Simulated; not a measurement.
# NiHf2O2, a composed functional: a self-consistent calculation at fixed positions

Program: an electronic-structure code (development build), plane waves with its own PAW datasets. The cell is a known structure type with other elements put in, then strained and with its atoms displaced. It was generated, and needn't be a real material.

## Input

Lengths are in Å, energies in eV and positions fractional. Keys for the starting density, mixing and convergence are left out.

```yaml
crystal:
  lattice:
    - [-0.009191, 3.002601, -0.008925]
    - [4.08172, -0.01238, 0.007961]
    - [2.026665, 1.509604, -4.957591]
  atoms:
    - { symbol: Ni, position: [0.984484, 0.478588, 0.001683], spin: 2.0 }
    - { symbol: Hf, position: [0.298003, 0.799659, 0.406959] }
    - { symbol: Hf, position: [0.721232, 0.218688, 0.578158] }
    - { symbol: O, position: [0.354334, 0.336409, 0.295873] }
    - { symbol: O, position: [0.658794, 0.641346, 0.728147] }
kpoints:
  mp_grid: { grid: [6, 5, 4], shift: [0, 0, 0] }
magnetization:
  spin_polarized: true
scf:
  occupations: { method: fermi_dirac }
hamiltonian:
  pseudopotentials: { kind: paw }
  xc:
    exchange: pbe
    correlation: pbe
    exx: { coeff: 0.112, omega: 0.13 }
basis:
  ecutwfc: 420
```

## Result

- Free energy: -38414.7375 eV per cell, -7682.9475 eV per atom (its zero depends on the PAW datasets)
- Energy extrapolated to zero smearing: -38414.7167 eV per cell
- Valence electrons: 82
- k-points at the start of the run: 62
- Spin: collinear
- Total spin moment of the cell: about 1.1 μB

Electrons near each atom are the smooth valence density's integral over a sphere (radii in Å: Ni 1.38, Hf 1.40, O 0.95). The spheres may overlap, only waves up to 11 Å⁻¹ are summed, and the values aren't ionic charges. The spin moments are the program's own, from other spheres that don't overlap.

| Atom | Electrons | Spin moment, μB |
|---|---|---|
| Ni 1 | 17.73 | 0.97 |
| Hf 2 | 24.83 | 0.01 |
| Hf 3 | 24.89 | 0.00 |
| O 4 | 5.93 | 0.04 |
| O 5 | 5.83 | 0.04 |

Long-wave Fourier components of the smooth valence density, as its integral over the cell times exp(-iG·r), in electrons:

| h k l | d, Å | Re | Im |
|---|---|---|---|
| 0 0 1 | 4.957 | -24.1 | -1.77 |
| 0 1 0 | 3.779 | -10.4 | -2.95 |
| 0 1 1 | 3.769 | -10.3 | -1.94 |
| 1 0 1 | 2.878 | -2.19 | 1.95 |
| 1 0 0 | 2.869 | 0.48 | 2.02 |
| 0 1 -1 | 2.573 | -27.3 | 1.55 |
| 0 1 2 | 2.564 | -28.5 | -2.79 |
| 0 0 2 | 2.478 | 19.9 | 2.19 |
| 1 -1 0 | 2.426 | -34.1 | -0.33 |
| 1 1 1 | 2.412 | -33.5 | -0.91 |
| 1 0 2 | 2.229 | 37.6 | 0.43 |
| 1 0 -1 | 2.216 | 36.7 | -0.59 |
| 1 -1 1 | 2.185 | 10.1 | 1.79 |
| 1 -1 -1 | 2.173 | 10.4 | -0.77 |

This state isn't known to be the ground state.
